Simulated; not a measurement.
# F6KTl2Mo, a composed functional: a self-consistent calculation at fixed positions

Program: an electronic-structure code (development build), plane waves with its own PAW datasets. The cell is a slab in vacuum. It was generated, and needn't be a real material.

## Input

Lengths are in Å, energies in eV and positions fractional. Keys for the starting density, mixing and convergence are left out.

```yaml
crystal:
  lattice:
    - [6.391372, 0.0, 0.0]
    - [3.165114, 5.54461, 0.0]
    - [0.0, 0.0, 17.12229]
  atoms:
    - { symbol: F, position: [0.951124, 0.480055, 0.180013] }
    - { symbol: F, position: [0.417583, 0.966559, 0.193129] }
    - { symbol: F, position: [0.286857, 0.823133, 0.046768] }
    - { symbol: F, position: [0.85361, 0.260412, 0.032344] }
    - { symbol: F, position: [0.243478, 0.322942, 0.062477] }
    - { symbol: F, position: [0.965244, 0.959997, 0.186034] }
    - { symbol: K, position: [0.781477, 0.766703, 0.269601] }
    - { symbol: Tl, position: [0.464416, 0.413687, 0.183281] }
    - { symbol: Tl, position: [0.797215, 0.822004, 0.043091] }
    - { symbol: Mo, position: [0.1295, 0.110059, 0.131257] }
kpoints:
  mp_grid: { grid: [3, 3, 1], shift: [0.0, 0.0, 0.0] }
magnetization:
  spin_polarized: false
scf:
  occupations: { method: cold, width: 0.0288 }
  lower_state_search: "off"
hamiltonian:
  pseudopotentials: { kind: paw }
  xc: { exchange: { b88: 0.72, pbe: 0.28 }, correlation: vwn5 }
basis:
  ecutwfc: 420
```

## Result

- Free energy: -34635.7469 eV per cell, -3463.5747 eV per atom (its zero depends on the PAW datasets)
- Energy extrapolated to zero smearing: -34635.7433 eV per cell
- Valence electrons: 91
- k-points at the start of the run: 5
- Spin: not polarised

Electrons near each atom are the smooth valence density's integral over a sphere (radii in Å: F 0.96, K 1.40, Tl 1.40, Mo 1.40). The spheres may overlap, only waves up to 11 Å⁻¹ are summed, and the values aren't ionic charges.

| Atom | Electrons |
|---|---|
| F 1 | 6.72 |
| F 2 | 6.77 |
| F 3 | 6.64 |
| F 4 | 6.63 |
| F 5 | 6.66 |
| F 6 | 6.74 |
| K 7 | 7.94 |
| Tl 8 | 11.09 |
| Tl 9 | 11.06 |
| Mo 10 | 12.59 |

Long-wave Fourier components of the smooth valence density, as its integral over the cell times exp(-iG·r), in electrons:

| h k l | d, Å | Re | Im |
|---|---|---|---|
| 0 0 1 | 17.122 | 53.9 | -58.9 |
| 0 0 2 | 8.561 | -3.93 | -51.7 |
| 0 0 3 | 5.707 | -15.2 | -12.3 |
| 1 0 0 | 5.551 | 11.9 | -1.16 |
| 0 1 0 | 5.545 | 10.8 | -0.60 |
| 1 1 0 | 5.524 | -7.13 | -5.00 |
| 1 0 1 | 5.280 | 8.05 | -10.1 |
| 1 0 -1 | 5.280 | 11.3 | 0.76 |
| 0 1 1 | 5.275 | 7.62 | -10.3 |
| 0 1 -1 | 5.275 | 8.30 | 1.21 |
| 1 1 1 | 5.257 | -3.17 | 0.33 |
| 1 1 -1 | 5.257 | 2.00 | -11.6 |
| 1 0 2 | 4.657 | -6.22 | -9.30 |
| 1 0 -2 | 4.657 | 16.7 | 6.38 |

This state isn't known to be the ground state.
